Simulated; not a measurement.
# SH2, BLYP: a self-consistent calculation at fixed positions

Program: an electronic-structure code (development build), plane waves with its own PAW datasets. The system is an isolated atom, molecule or cluster in a periodic box.

## Input

Lengths are in Å, energies in eV and positions fractional. Keys for the starting density, mixing and convergence are left out.

```yaml
crystal:
  lattice:
    - [10.508083, 0.0, 0.0]
    - [0.0, 10.649914, 0.0]
    - [0.0, 0.0, 11.810935]
  atoms:
    - { symbol: S, position: [0.465098339, 0.458904372, 0.51799949] }
    - { symbol: H, position: [0.534901661, 0.541095628, 0.586206153] }
    - { symbol: H, position: [0.506749329, 0.500050001, 0.413793847] }
kpoints:
  mp_grid: { grid: [1, 1, 1], shift: [0.0, 0.0, 0.0] }
magnetization:
  spin_polarized: false
scf:
  occupations: { method: fermi_dirac }
  lower_state_search: "off"
hamiltonian:
  pseudopotentials: { kind: paw }
  xc: blyp
basis:
  ecutwfc: 420
```

## Result

- Free energy: -938.7618 eV per cell, -312.9206 eV per atom (its zero depends on the PAW datasets)
- Energy extrapolated to zero smearing: -938.7618 eV per cell
- Valence electrons: 8
- k-points at the start of the run: 1
- Spin: not polarised

Electrons near each atom are the smooth valence density's integral over a sphere (radii in Å: S 1.32, H 0.66). The spheres may overlap, only waves up to 11 Å⁻¹ are summed, and the values aren't ionic charges.

| Atom | Electrons |
|---|---|
| S 1 | 5.51 |
| H 2 | 0.71 |
| H 3 | 0.73 |

Long-wave Fourier components of the smooth valence density, as its integral over the cell times exp(-iG·r), in electrons:

| h k l | d, Å | Re | Im |
|---|---|---|---|
| 0 0 1 | 11.811 | -7.35 | 0.67 |
| 0 1 0 | 10.650 | -7.27 | -1.25 |
| 1 0 0 | 10.508 | -7.31 | -1.02 |
| 0 1 1 | 7.909 | 6.74 | 0.62 |
| 0 1 -1 | 7.909 | 6.62 | 1.78 |
| 1 0 1 | 7.851 | 6.78 | 0.40 |
| 1 0 -1 | 7.851 | 6.65 | 1.58 |
| 1 1 0 | 7.480 | 6.37 | 2.06 |
| 1 -1 0 | 7.480 | 6.93 | -0.21 |
| 1 1 1 | 6.319 | -5.95 | -1.52 |
| 1 1 -1 | 6.319 | -5.74 | -2.44 |
| 1 -1 1 | 6.319 | -6.37 | 0.76 |
| 1 -1 -1 | 6.319 | -6.36 | -0.37 |
| 0 0 2 | 5.905 | 5.69 | -1.13 |

This state isn't known to be the ground state.
